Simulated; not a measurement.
# HoAu2, PBE: a self-consistent calculation at fixed positions

Program: an electronic-structure code (development build), plane waves with its own PAW datasets. The cell is a known structure type with other elements put in, then strained and with its atoms displaced. It was generated, and needn't be a real material.

## Input

Lengths are in Å, energies in eV and positions fractional. Keys for the starting density, mixing and convergence are left out.

```yaml
crystal:
  lattice:
    - [-0.019967, 3.612202, 0.007399]
    - [3.653955, -0.019967, 0.041396]
    - [1.766816, 1.787149, -4.352737]
  atoms:
    - { symbol: Ho, position: [0.948954, 0.008414, 0.002855] }
    - { symbol: Au, position: [0.257561, 0.303807, 0.33071] }
    - { symbol: Au, position: [0.722153, 0.632169, 0.662169] }
kpoints:
  mp_grid: { grid: [5, 5, 4], shift: [0.5, 0.0, 0.0] }
magnetization:
  spin_polarized: false
scf:
  occupations: { method: fermi_dirac }
  lower_state_search: "off"
hamiltonian:
  pseudopotentials: { kind: paw }
  xc: pbe
basis:
  ecutwfc: 420
```

## Result

- Free energy: -37617.1586 eV per cell, -12539.0529 eV per atom (its zero depends on the PAW datasets)
- Energy extrapolated to zero smearing: -37616.8068 eV per cell
- Valence electrons: 59
- k-points at the start of the run: 51
- Spin: not polarised

Electrons near each atom are the smooth valence density's integral over a sphere (radii in Å: Ho 1.40, Au 1.40). The spheres may overlap, only waves up to 11 Å⁻¹ are summed, and the values aren't ionic charges.

| Atom | Electrons |
|---|---|
| Ho 1 | 19.17 |
| Au 2 | 18.02 |
| Au 3 | 18.03 |

Long-wave Fourier components of the smooth valence density, as its integral over the cell times exp(-iG·r), in electrons:

| h k l | d, Å | Re | Im |
|---|---|---|---|
| 0 0 1 | 4.376 | 1.53 | -0.64 |
| 0 1 0 | 3.399 | 1.64 | -3.45 |
| 0 1 1 | 3.344 | 2.49 | -3.78 |
| 1 0 0 | 3.344 | 11.0 | 4.41 |
| 1 0 1 | 3.334 | -6.56 | 2.58 |
| 1 -1 0 | 2.583 | 29.4 | 1.91 |
| 1 1 1 | 2.554 | 29.3 | 8.18 |
| 0 1 -1 | 2.305 | 28.1 | 2.73 |
| 1 0 -1 | 2.274 | 25.9 | 4.24 |
| 1 0 2 | 2.265 | 25.8 | 4.71 |
| 0 1 2 | 2.255 | 27.1 | 3.17 |
| 1 -1 1 | 2.237 | 8.34 | 3.90 |
| 1 1 0 | 2.224 | -2.49 | -0.65 |
| 1 -1 -1 | 2.212 | -3.50 | 6.18 |

This state isn't known to be the ground state.
